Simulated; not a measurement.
# PtNa5O6, LDA: a self-consistent calculation at fixed positions

Program: an electronic-structure code (development build), plane waves with its own PAW datasets. The cell is a slab in vacuum. It was generated, and needn't be a real material.

## Input

Lengths are in Å, energies in eV and positions fractional. Keys for the starting density, mixing and convergence are left out.

```yaml
crystal:
  lattice:
    - [5.732777, 0.0, 0.0]
    - [0.999249, -5.739652, 0.0]
    - [0.0, 0.0, 19.14214511]
  atoms:
    - { symbol: Pt, position: [0.001155, 0.016464, 0.38806513] }
    - { symbol: Na, position: [0.192598, 0.993779, 0.55196003] }
    - { symbol: Na, position: [0.082369, 0.495828, 0.47187174] }
    - { symbol: Na, position: [0.658661, 0.248638, 0.50970488] }
    - { symbol: Na, position: [0.783307, 0.721817, 0.59654662] }
    - { symbol: Na, position: [0.583744, 0.739035, 0.43752208] }
    - { symbol: O, position: [0.402652, 0.586635, 0.53668963] }
    - { symbol: O, position: [0.822991, 0.337671, 0.40243456] }
    - { symbol: O, position: [0.896309, 0.883283, 0.46625583] }
    - { symbol: O, position: [0.465901, 0.138247, 0.61193488] }
    - { symbol: O, position: [0.028292, 0.354107, 0.57840933] }
    - { symbol: O, position: [0.275406, 0.109368, 0.44037701] }
kpoints:
  mp_grid: { grid: [3, 3, 1], shift: [0.0, 0.5, 0.0] }
magnetization:
  spin_polarized: false
scf:
  occupations: { method: fermi_dirac }
hamiltonian:
  pseudopotentials: { kind: paw }
  xc: lda
basis:
  ecutwfc: 420
```

## Result

- Free energy: -22895.9612 eV per cell, -1907.9968 eV per atom (its zero depends on the PAW datasets)
- Energy extrapolated to zero smearing: -22895.7089 eV per cell
- Valence electrons: 99
- k-points at the start of the run: 5
- Spin: not polarised

Electrons near each atom are the smooth valence density's integral over a sphere (radii in Å: Pt 1.40, Na 1.40, O 0.95). The spheres may overlap, only waves up to 11 Å⁻¹ are summed, and the values aren't ionic charges.

| Atom | Electrons |
|---|---|
| Pt 1 | 17.13 |
| Na 2 | 8.51 |
| Na 3 | 8.53 |
| Na 4 | 8.41 |
| Na 5 | 8.18 |
| Na 6 | 8.38 |
| O 7 | 5.34 |
| O 8 | 5.47 |
| O 9 | 5.64 |
| O 10 | 5.24 |
| O 11 | 5.31 |
| O 12 | 5.45 |

Long-wave Fourier components of the smooth valence density, as its integral over the cell times exp(-iG·r), in electrons:

| h k l | d, Å | Re | Im |
|---|---|---|---|
| 0 0 1 | 19.142 | -87.0 | -6.70 |
| 0 0 2 | 9.571 | 56.4 | 9.96 |
| 0 0 3 | 6.381 | -20.3 | -8.75 |
| 0 1 0 | 5.740 | 14.0 | -4.51 |
| 1 0 0 | 5.648 | 16.7 | 4.23 |
| 0 1 1 | 5.498 | -11.2 | -4.05 |
| 0 1 -1 | 5.498 | -9.14 | 10.9 |
| 1 0 1 | 5.417 | -11.2 | -13.7 |
| 1 0 -1 | 5.417 | -15.3 | 7.90 |
| 0 1 2 | 4.922 | 1.95 | 10.0 |
| 0 1 -2 | 4.922 | -0.39 | -12.0 |
| 1 0 2 | 4.864 | 1.07 | 15.1 |
| 1 0 -2 | 4.864 | 8.38 | -15.9 |
| 0 0 4 | 4.785 | -7.95 | 4.79 |

This state isn't known to be the ground state.
